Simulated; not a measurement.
# ErO6SbSr2, PBE: a self-consistent calculation at fixed positions

Program: an electronic-structure code (development build), plane waves with its own PAW datasets. The cell is a known structure type with other elements put in, then strained and with its atoms displaced. It was generated, and needn't be a real material.

## Input

Lengths are in Å, energies in eV and positions fractional. Keys for the starting density, mixing and convergence are left out.

```yaml
crystal:
  lattice:
    - [0.060714, 4.080973, 4.13947]
    - [4.013065, -0.0097, 4.209885]
    - [3.947781, 4.086103, 0.055583]
  atoms:
    - { symbol: Er, position: [0.503162, 0.437359, 0.530569] }
    - { symbol: O, position: [0.78808, 0.201733, 0.265926] }
    - { symbol: O, position: [0.181521, 0.805164, 0.237216] }
    - { symbol: O, position: [0.237332, 0.791261, 0.743395] }
    - { symbol: O, position: [0.718832, 0.23686, 0.833758] }
    - { symbol: O, position: [0.1702, 0.239725, 0.807761] }
    - { symbol: O, position: [0.8221, 0.735851, 0.237299] }
    - { symbol: Sb, position: [0.98324, 0.02132, 0.982717] }
    - { symbol: Sr, position: [0.240616, 0.205279, 0.320819] }
    - { symbol: Sr, position: [0.744768, 0.719713, 0.77902] }
kpoints:
  mp_grid: { grid: [4, 4, 4], shift: [0.5, 0.0, 0.0] }
magnetization:
  spin_polarized: false
scf:
  occupations: { method: fermi_dirac }
  lower_state_search: "off"
hamiltonian:
  pseudopotentials: { kind: paw }
  xc: pbe
basis:
  ecutwfc: 420
```

## Result

- Free energy: -29067.6268 eV per cell, -2906.7627 eV per atom (its zero depends on the PAW datasets)
- Energy extrapolated to zero smearing: -29067.2956 eV per cell
- Valence electrons: 93
- k-points at the start of the run: 32
- Spin: not polarised

Electrons near each atom are the smooth valence density's integral over a sphere (radii in Å: Er 1.40, O 0.95, Sb 1.40, Sr 1.40). The spheres may overlap, only waves up to 11 Å⁻¹ are summed, and the values aren't ionic charges.

| Atom | Electrons |
|---|---|
| Er 1 | 20.35 |
| O 2 | 5.88 |
| O 3 | 5.76 |
| O 4 | 5.82 |
| O 5 | 5.96 |
| O 6 | 5.99 |
| O 7 | 5.74 |
| Sb 8 | 16.06 |
| Sr 9 | 8.07 |
| Sr 10 | 8.01 |

Long-wave Fourier components of the smooth valence density, as its integral over the cell times exp(-iG·r), in electrons:

| h k l | d, Å | Re | Im |
|---|---|---|---|
| 0 1 0 | 4.743 | 0.54 | -8.39 |
| 1 1 1 | 4.728 | 0.17 | -2.57 |
| 0 0 1 | 4.641 | -3.22 | 4.06 |
| 1 0 0 | 4.634 | 1.57 | 1.86 |
| 1 1 0 | 4.145 | 26.1 | 2.76 |
| 1 0 1 | 4.088 | 26.0 | -1.20 |
| 0 1 1 | 3.949 | 24.6 | -0.13 |
| 0 1 -1 | 2.916 | 19.7 | 8.25 |
| 2 1 1 | 2.906 | 25.1 | 0.34 |
| 1 2 1 | 2.905 | 20.8 | 7.81 |
| 1 -1 0 | 2.842 | 21.8 | -8.48 |
| 1 1 2 | 2.839 | 22.7 | 0.07 |
| 1 0 -1 | 2.816 | 22.0 | 9.03 |
| 1 2 0 | 2.510 | -0.24 | -11.1 |

This state isn't known to be the ground state.
